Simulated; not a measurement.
# Sb2O2Rb2, a composed functional: a self-consistent calculation at fixed positions

Program: an electronic-structure code (development build), plane waves with its own PAW datasets. The cell is a known structure type with other elements put in, at an estimated volume. It was generated, and needn't be a real material.

## Input

Lengths are in Å, energies in eV and positions fractional. Keys for the starting density, mixing and convergence are left out.

```yaml
crystal:
  lattice:
    - [4.472747, 0.0, 0.0]
    - [0.0, 4.472747, 0.0]
    - [0.0, 0.0, 8.197326]
  atoms:
    - { symbol: Sb, position: [0.0, 0.5, 0.1884] }
    - { symbol: Sb, position: [0.5, 0.0, 0.8116] }
    - { symbol: O, position: [0.0, 0.0, 0.0] }
    - { symbol: O, position: [0.5, 0.5, 0.0] }
    - { symbol: Rb, position: [0.0, 0.5, 0.6434] }
    - { symbol: Rb, position: [0.5, 0.0, 0.3566] }
kpoints:
  mp_grid: { grid: [4, 4, 3], shift: [0.5, 0.5, 0.5] }
magnetization:
  spin_polarized: false
scf:
  occupations: { method: fermi_dirac }
  lower_state_search: "off"
hamiltonian:
  pseudopotentials: { kind: paw }
  xc:
    exchange: { pbe: { weight: 1.0, kappa: 0.833, mu: 0.1532 } }
    correlation: pbe
basis:
  ecutwfc: 420
```

## Result

- Free energy: -20427.7684 eV per cell, -3404.6281 eV per atom (its zero depends on the PAW datasets)
- Energy extrapolated to zero smearing: -20427.7350 eV per cell
- Valence electrons: 60
- k-points at the start of the run: 6
- Spin: not polarised

Electrons near each atom are the smooth valence density's integral over a sphere (radii in Å: Sb 1.40, O 0.95, Rb 1.40). The spheres may overlap, only waves up to 11 Å⁻¹ are summed, and the values aren't ionic charges.

| Atom | Electrons |
|---|---|
| Sb 1 | 12.77 |
| Sb 2 | 12.77 |
| O 3 | 5.30 |
| O 4 | 5.30 |
| Rb 5 | 7.49 |
| Rb 6 | 7.49 |

Long-wave Fourier components of the smooth valence density, as its integral over the cell times exp(-iG·r), in electrons:

| h k l | d, Å | Re | Im |
|---|---|---|---|
| 0 0 1 | 8.197 | 12.3 | 0.00 |
| 0 0 2 | 4.099 | -8.02 | 0.00 |
| 0 1 1 | 3.926 | 0.00 | 11.1 |
| 0 1 -1 | 3.926 | 0.00 | -11.1 |
| 1 0 1 | 3.926 | 0.00 | -11.1 |
| 1 0 -1 | 3.926 | 0.00 | 11.1 |
| 1 1 0 | 3.163 | -18.0 | 0.00 |
| 1 -1 0 | 3.163 | -18.0 | 0.00 |
| 0 1 2 | 3.022 | 0.00 | 20.3 |
| 0 1 -2 | 3.022 | 0.00 | -20.3 |
| 1 0 2 | 3.022 | 0.00 | -20.3 |
| 1 0 -2 | 3.022 | 0.00 | 20.3 |
| 1 1 1 | 2.951 | 7.33 | 0.00 |
| 1 1 -1 | 2.951 | 7.33 | 0.00 |

This state isn't known to be the ground state.
